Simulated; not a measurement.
# TeNi2MgO12, r2SCAN: a self-consistent calculation at fixed positions

Program: an electronic-structure code (development build), plane waves with its own PAW datasets. The cell is a known structure type with other elements put in, at an estimated volume. It was generated, and needn't be a real material.

## Input

Lengths are in Å, energies in eV and positions fractional. Keys for the starting density, mixing and convergence are left out.

```yaml
crystal:
  lattice:
    - [2.631433, 4.557775, 0.0]
    - [-2.631433, 4.557775, 0.0]
    - [0.0, 0.0, 9.621859]
  atoms:
    - { symbol: Te, position: [0.0, 0.0, 0.0] }
    - { symbol: Ni, position: [0.33333, 0.33334, 0.0] }
    - { symbol: Ni, position: [0.66667, 0.66666, 0.0] }
    - { symbol: Mg, position: [0.0, 0.0, 0.5] }
    - { symbol: O, position: [0.307, 0.693, 0.1045] }
    - { symbol: O, position: [0.0, 0.307, 0.1045] }
    - { symbol: O, position: [0.693, 0.0, 0.1045] }
    - { symbol: O, position: [0.0, 0.693, 0.8955] }
    - { symbol: O, position: [0.693, 0.307, 0.8955] }
    - { symbol: O, position: [0.307, 0.0, 0.8955] }
    - { symbol: O, position: [0.307, 0.693, 0.3769] }
    - { symbol: O, position: [0.0, 0.307, 0.3769] }
    - { symbol: O, position: [0.693, 0.0, 0.3769] }
    - { symbol: O, position: [0.0, 0.693, 0.6231] }
    - { symbol: O, position: [0.693, 0.307, 0.6231] }
    - { symbol: O, position: [0.307, 0.0, 0.6231] }
kpoints:
  mp_grid: { grid: [4, 4, 2], shift: [0.0, 0.0, 0.0] }
magnetization:
  spin_polarized: false
scf:
  occupations: { method: fermi_dirac }
  lower_state_search: "off"
hamiltonian:
  pseudopotentials: { kind: paw }
  xc: r2scan
basis:
  ecutwfc: 500
```

## Result

- Free energy: -27394.8586 eV per cell, -1712.1787 eV per atom (its zero depends on the PAW datasets)
- Energy extrapolated to zero smearing: -27394.4205 eV per cell
- Valence electrons: 134
- k-points at the start of the run: 8
- Spin: not polarised

Electrons near each atom are the smooth valence density's integral over a sphere (radii in Å: Te 1.40, Ni 1.38, Mg 1.40, O 0.95). The spheres may overlap, only waves up to 11 Å⁻¹ are summed, and the values aren't ionic charges.

| Atom | Electrons |
|---|---|
| Te 1 | 15.62 |
| Ni 2 | 17.55 |
| Ni 3 | 17.55 |
| Mg 4 | 10.06 |
| O 5 | 5.66 |
| O 6 | 5.66 |
| O 7 | 5.66 |
| O 8 | 5.66 |
| O 9 | 5.66 |
| O 10 | 5.66 |
| O 11 | 5.16 |
| O 12 | 5.16 |
| O 13 | 5.16 |
| O 14 | 5.16 |
| O 15 | 5.16 |
| O 16 | 5.16 |

Long-wave Fourier components of the smooth valence density, as its integral over the cell times exp(-iG·r), in electrons:

| h k l | d, Å | Re | Im |
|---|---|---|---|
| 0 0 1 | 9.622 | 42.5 | 0.00 |
| 0 0 2 | 4.811 | 60.7 | 0.00 |
| 0 1 0 | 4.558 | 10.8 | 0.00 |
| 1 0 0 | 4.558 | 10.8 | 0.00 |
| 1 1 0 | 4.558 | 10.8 | 0.00 |
| 0 1 1 | 4.119 | -11.5 | 0.00 |
| 0 1 -1 | 4.119 | -11.5 | 0.00 |
| 1 0 1 | 4.119 | -11.5 | 0.00 |
| 1 0 -1 | 4.119 | -11.5 | 0.00 |
| 1 1 1 | 4.119 | -11.5 | 0.00 |
| 1 1 -1 | 4.119 | -11.5 | 0.00 |
| 0 1 2 | 3.309 | 4.16 | 0.00 |
| 0 1 -2 | 3.309 | 4.16 | 0.00 |
| 1 0 2 | 3.309 | 4.16 | 0.00 |

This state isn't known to be the ground state.
